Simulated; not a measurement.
# NbPd3, PBE: a self-consistent calculation at fixed positions

Program: an electronic-structure code (development build), plane waves with its own PAW datasets. The cell matches entry 1522416 of the Crystallography Open Database, at 0.981 times its volume per atom.

## Input

Lengths are in Å, energies in eV and positions fractional. Keys for the starting density, mixing and convergence are left out.

```yaml
crystal:
  lattice:
    - [-1.92277309, 1.92277309, 3.9548511]
    - [1.92277309, -1.92277309, 3.9548511]
    - [1.92277309, 1.92277309, -3.9548511]
  atoms:
    - { symbol: Nb, position: [0.0, 0.0, 0.0], spin: 1, spin_axis: [0.65834, -0.73549, -0.16016] }
    - { symbol: Pd, position: [0.75, 0.25, 0.5], spin: 1, spin_axis: [-0.63946, -0.76866, -0.01624] }
    - { symbol: Pd, position: [0.25, 0.75, 0.5], spin: 1, spin_axis: [-0.75651, -0.62374, 0.19658] }
    - { symbol: Pd, position: [0.5, 0.5, 0.0], spin: 1, spin_axis: [0.02072, -0.39001, -0.92058] }
kpoints:
  mp_grid: { grid: [5, 5, 7], shift: [0.0, 0.0, 0.5] }
magnetization:
  noncollinear: true
  spin_orbit: false
scf:
  occupations: { method: gaussian, width: 0.0743 }
hamiltonian:
  pseudopotentials: { kind: paw }
  xc: pbe
basis:
  ecutwfc: 420
```

## Result

- Free energy: -25472.3928 eV per cell, -6368.0982 eV per atom (its zero depends on the PAW datasets)
- Energy extrapolated to zero smearing: -25472.3903 eV per cell
- Valence electrons: 67
- k-points at the start of the run: 90
- Spin: spinor wavefunctions, with every site's spin moment under 0.01 μB

Electrons near each atom are the smooth valence density's integral over a sphere (radii in Å: Nb 1.40, Pd 1.40). The spheres may overlap, only waves up to 11 Å⁻¹ are summed, and the values aren't ionic charges.

| Atom | Electrons |
|---|---|
| Nb 1 | 11.38 |
| Pd 2 | 17.58 |
| Pd 3 | 17.58 |
| Pd 4 | 17.60 |

Long-wave Fourier components of the smooth valence density, as its integral over the cell times exp(-iG·r), in electrons:

| h k l | d, Å | Re | Im |
|---|---|---|---|
| 1 1 -1 | 3.955 | -5.23 | 0.00 |
| 0 1 0 | 3.458 | -5.11 | 0.00 |
| 0 1 -1 | 3.458 | -5.12 | 0.00 |
| 1 0 0 | 3.458 | -5.11 | 0.00 |
| 1 0 -1 | 3.458 | -5.12 | 0.00 |
| 0 0 1 | 2.719 | -4.70 | 0.00 |
| 1 -1 0 | 2.719 | -4.72 | 0.00 |
| 0 2 -1 | 2.241 | 30.4 | 0.00 |
| 1 1 0 | 2.241 | 30.4 | 0.00 |
| 1 1 -2 | 2.241 | 30.4 | 0.00 |
| 2 0 -1 | 2.241 | 30.4 | 0.00 |
| 1 2 -2 | 2.175 | -4.03 | 0.00 |
| 1 2 -1 | 2.175 | -4.03 | 0.00 |
| 2 1 -2 | 2.175 | -4.03 | 0.00 |

This state isn't known to be the ground state.
